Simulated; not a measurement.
# Zr6In2, a composed functional: a self-consistent calculation at fixed positions

Program: an electronic-structure code (development build), plane waves with its own PAW datasets. The cell is strained, with displaced atoms. It was generated, and needn't be a real material.

## Input

Lengths are in Å, energies in eV and positions fractional. Keys for the starting density, mixing and convergence are left out.

```yaml
crystal:
  lattice:
    - [8.67727, -0.029931, -0.039548]
    - [-0.014966, 4.405181, 0.001643]
    - [-0.019774, 0.001643, 4.351707]
  atoms:
    - { symbol: Zr, position: [0.993187, 0.541992, 0.503683] }
    - { symbol: Zr, position: [0.4991, 0.494838, 0.503964] }
    - { symbol: Zr, position: [0.249932, 0.011713, 0.506585] }
    - { symbol: Zr, position: [0.750771, 0.999244, 0.517343] }
    - { symbol: Zr, position: [0.247526, 0.500547, 0.015249] }
    - { symbol: Zr, position: [0.748445, 0.49545, 0.988737] }
    - { symbol: In, position: [0.991634, 0.999159, 0.013965] }
    - { symbol: In, position: [0.508154, 0.99105, 0.983524] }
kpoints:
  mp_grid: { grid: [2, 4, 4], shift: [0.5, 0.5, 0.0] }
magnetization:
  spin_polarized: false
scf:
  occupations: { method: cold, width: 0.2782 }
  lower_state_search: "off"
hamiltonian:
  pseudopotentials: { kind: paw }
  xc: { exchange: b88, correlation: pbe }
basis:
  ecutwfc: 420
```

## Result

- Free energy: -36424.5914 eV per cell, -4553.0739 eV per atom (its zero depends on the PAW datasets)
- Energy extrapolated to zero smearing: -36424.5805 eV per cell
- Valence electrons: 98
- k-points at the start of the run: 16
- Spin: not polarised

Electrons near each atom are the smooth valence density's integral over a sphere (radii in Å: Zr 1.40, In 1.40). The spheres may overlap, only waves up to 11 Å⁻¹ are summed, and the values aren't ionic charges.

| Atom | Electrons |
|---|---|
| Zr 1 | 10.21 |
| Zr 2 | 10.19 |
| Zr 3 | 10.16 |
| Zr 4 | 10.23 |
| Zr 5 | 10.16 |
| Zr 6 | 10.23 |
| In 7 | 11.79 |
| In 8 | 11.78 |

Long-wave Fourier components of the smooth valence density, as its integral over the cell times exp(-iG·r), in electrons:

| h k l | d, Å | Re | Im |
|---|---|---|---|
| 1 0 0 | 8.677 | 0.11 | 1.67 |
| 0 1 0 | 4.405 | 3.11 | 1.77 |
| 0 0 1 | 4.352 | 2.77 | 1.63 |
| 2 0 0 | 4.338 | 2.73 | 0.50 |
| 1 -1 0 | 3.939 | 0.77 | -1.12 |
| 1 1 0 | 3.917 | -0.19 | 2.52 |
| 1 0 -1 | 3.904 | 1.86 | 2.52 |
| 1 0 1 | 3.876 | -1.81 | -1.08 |
| 2 -1 0 | 3.102 | 3.65 | -2.64 |
| 0 1 1 | 3.097 | 3.17 | 0.23 |
| 0 1 -1 | 3.095 | 3.25 | -1.57 |
| 2 0 -1 | 3.086 | 3.17 | -0.57 |
| 2 1 0 | 3.080 | 3.46 | 2.24 |
| 2 0 1 | 3.058 | 3.41 | -1.29 |

This state isn't known to be the ground state.
